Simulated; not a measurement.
# Cu4Rb4O4, PBE +U: a self-consistent calculation at fixed positions

Program: an electronic-structure code (development build), plane waves with its own PAW datasets. The cell matches entry 1536955 of the Crystallography Open Database, at 0.971 times its volume per atom.

## Input

Lengths are in Å, energies in eV and positions fractional. Keys for the starting density, mixing and convergence are left out.

```yaml
crystal:
  lattice:
    - [-4.72395784, 4.72395784, 2.87764836]
    - [4.72395784, -4.72395784, 2.87764836]
    - [4.72395784, 4.72395784, -2.87764836]
  atoms:
    - { symbol: Cu, position: [0.1354, 0.1354, 0.2708] }
    - { symbol: Cu, position: [0.1354, 0.8646, 0.0] }
    - { symbol: Cu, position: [0.8646, 0.8646, 0.7292] }
    - { symbol: Cu, position: [0.8646, 0.1354, 0.0] }
    - { symbol: Rb, position: [0.1923, 0.5, 0.6923] }
    - { symbol: Rb, position: [0.5, 0.8077, 0.3077] }
    - { symbol: Rb, position: [0.8077, 0.5, 0.3077] }
    - { symbol: Rb, position: [0.5, 0.1923, 0.6923] }
    - { symbol: O, position: [0.0, 0.2697, 0.2697] }
    - { symbol: O, position: [0.2697, 0.0, 0.2697] }
    - { symbol: O, position: [0.0, 0.7303, 0.7303] }
    - { symbol: O, position: [0.7303, 0.0, 0.7303] }
kpoints:
  mp_grid: { grid: [4, 4, 3], shift: [0.0, 0.0, 0.5] }
magnetization:
  spin_polarized: true
scf:
  occupations: { method: fermi_dirac }
hamiltonian:
  pseudopotentials: { kind: paw }
  xc: pbe
  hubbard:
    projectors: all-electron-ortho-atomic
    sites: [{ species: Cu, l: d, u_eff: 4.02 }]
basis:
  ecutwfc: 420
```

## Result

- Free energy: -41838.8418 eV per cell, -3486.5702 eV per atom (its zero depends on the PAW datasets)
- Energy extrapolated to zero smearing: -41838.8418 eV per cell
- Valence electrons: 136
- k-points at the start of the run: 17
- Spin: collinear, with every site's spin moment under 0.01 μB

Electrons near each atom are the smooth valence density's integral over a sphere (radii in Å: Cu 1.40, Rb 1.40, O 0.95). The spheres may overlap, only waves up to 11 Å⁻¹ are summed, and the values aren't ionic charges.

| Atom | Electrons |
|---|---|
| Cu 1 | 19.36 |
| Cu 2 | 19.36 |
| Cu 3 | 19.36 |
| Cu 4 | 19.36 |
| Rb 5 | 7.47 |
| Rb 6 | 7.47 |
| Rb 7 | 7.47 |
| Rb 8 | 7.47 |
| O 9 | 5.68 |
| O 10 | 5.68 |
| O 11 | 5.68 |
| O 12 | 5.68 |

Long-wave Fourier components of the smooth valence density, as the integral over the cell of the density times exp(-iG·r), in electrons:

| h k l | d, Å | Re | Im |
|---|---|---|---|
| 1 -1 0 | 6.681 | 17.6 | 0.00 |
| 0 0 1 | 6.681 | 17.6 | 0.00 |
| 0 1 0 | 4.915 | 46.4 | 0.00 |
| 0 1 -1 | 4.915 | 46.4 | 0.00 |
| 1 0 0 | 4.915 | 46.4 | 0.00 |
| 1 0 -1 | 4.915 | 46.4 | 0.00 |
| 1 -1 1 | 4.724 | -5.37 | 0.00 |
| 1 -1 -1 | 4.724 | -5.37 | 0.00 |
| 1 -2 0 | 3.406 | -5.21 | 0.00 |
| 1 -2 1 | 3.406 | -5.21 | 0.00 |
| 0 1 1 | 3.406 | -5.21 | 0.00 |
| 0 1 -2 | 3.406 | -5.21 | 0.00 |
| 1 0 1 | 3.406 | -5.21 | 0.00 |
| 1 0 -2 | 3.406 | -5.21 | 0.00 |

This state isn't known to be the ground state.
